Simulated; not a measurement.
# Pb2Pt2Br2O2, r2SCAN: a self-consistent calculation at fixed positions

Program: an electronic-structure code (development build), plane waves with its own PAW datasets. The cell is a known structure type with other elements put in, at an estimated volume. It was generated, and needn't be a real material.

## Input

Lengths are in Å, energies in eV and positions fractional. Keys for the starting density, mixing and convergence are left out.

```yaml
crystal:
  lattice:
    - [3.937319, 0.0, 0.0]
    - [0.0, 3.937319, 0.0]
    - [0.0, 0.0, 10.948537]
  atoms:
    - { symbol: Pb, position: [0.25, 0.25, 0.8912] }
    - { symbol: Pb, position: [0.75, 0.75, 0.1088] }
    - { symbol: Pt, position: [0.25, 0.25, 0.3447] }
    - { symbol: Pt, position: [0.75, 0.75, 0.6553] }
    - { symbol: Br, position: [0.25, 0.25, 0.596] }
    - { symbol: Br, position: [0.75, 0.75, 0.404] }
    - { symbol: O, position: [0.75, 0.25, 0.0] }
    - { symbol: O, position: [0.25, 0.75, 0.0] }
kpoints:
  mp_grid: { grid: [5, 5, 2], shift: [0.5, 0.5, 0.5] }
magnetization:
  spin_polarized: false
scf:
  occupations: { method: fermi_dirac }
  lower_state_search: "off"
hamiltonian:
  pseudopotentials: { kind: paw }
  xc: r2scan
basis:
  ecutwfc: 500
```

## Result

- Free energy: -55633.7588 eV per cell, -6954.2198 eV per atom (its zero depends on the PAW datasets)
- Energy extrapolated to zero smearing: -55633.6542 eV per cell
- Valence electrons: 90
- k-points at the start of the run: 6
- Spin: not polarised

Electrons near each atom are the smooth valence density's integral over a sphere (radii in Å: Pb 1.40, Pt 1.40, Br 1.40, O 0.95). The spheres may overlap, only waves up to 11 Å⁻¹ are summed, and the values aren't ionic charges.

| Atom | Electrons |
|---|---|
| Pb 1 | 11.97 |
| Pb 2 | 11.97 |
| Pt 3 | 16.67 |
| Pt 4 | 16.67 |
| Br 5 | 6.04 |
| Br 6 | 6.04 |
| O 7 | 5.67 |
| O 8 | 5.67 |

Long-wave Fourier components of the smooth valence density, as its integral over the cell times exp(-iG·r), in electrons:

| h k l | d, Å | Re | Im |
|---|---|---|---|
| 0 0 1 | 10.948 | 2.14 | 0.00 |
| 0 0 2 | 5.474 | 8.00 | 0.00 |
| 0 1 1 | 3.705 | -5.42 | 0.00 |
| 0 1 -1 | 3.705 | 5.42 | 0.00 |
| 1 0 1 | 3.705 | -5.42 | 0.00 |
| 1 0 -1 | 3.705 | 5.42 | 0.00 |
| 0 0 3 | 3.650 | 28.2 | 0.00 |
| 0 1 2 | 3.196 | 31.2 | 0.00 |
| 0 1 -2 | 3.196 | -31.2 | 0.00 |
| 1 0 2 | 3.196 | 31.2 | 0.00 |
| 1 0 -2 | 3.196 | -31.2 | 0.00 |
| 1 1 0 | 2.784 | -30.3 | 0.00 |
| 1 -1 0 | 2.784 | 30.3 | 0.00 |
| 0 0 4 | 2.737 | -21.9 | 0.00 |

This state isn't known to be the ground state.
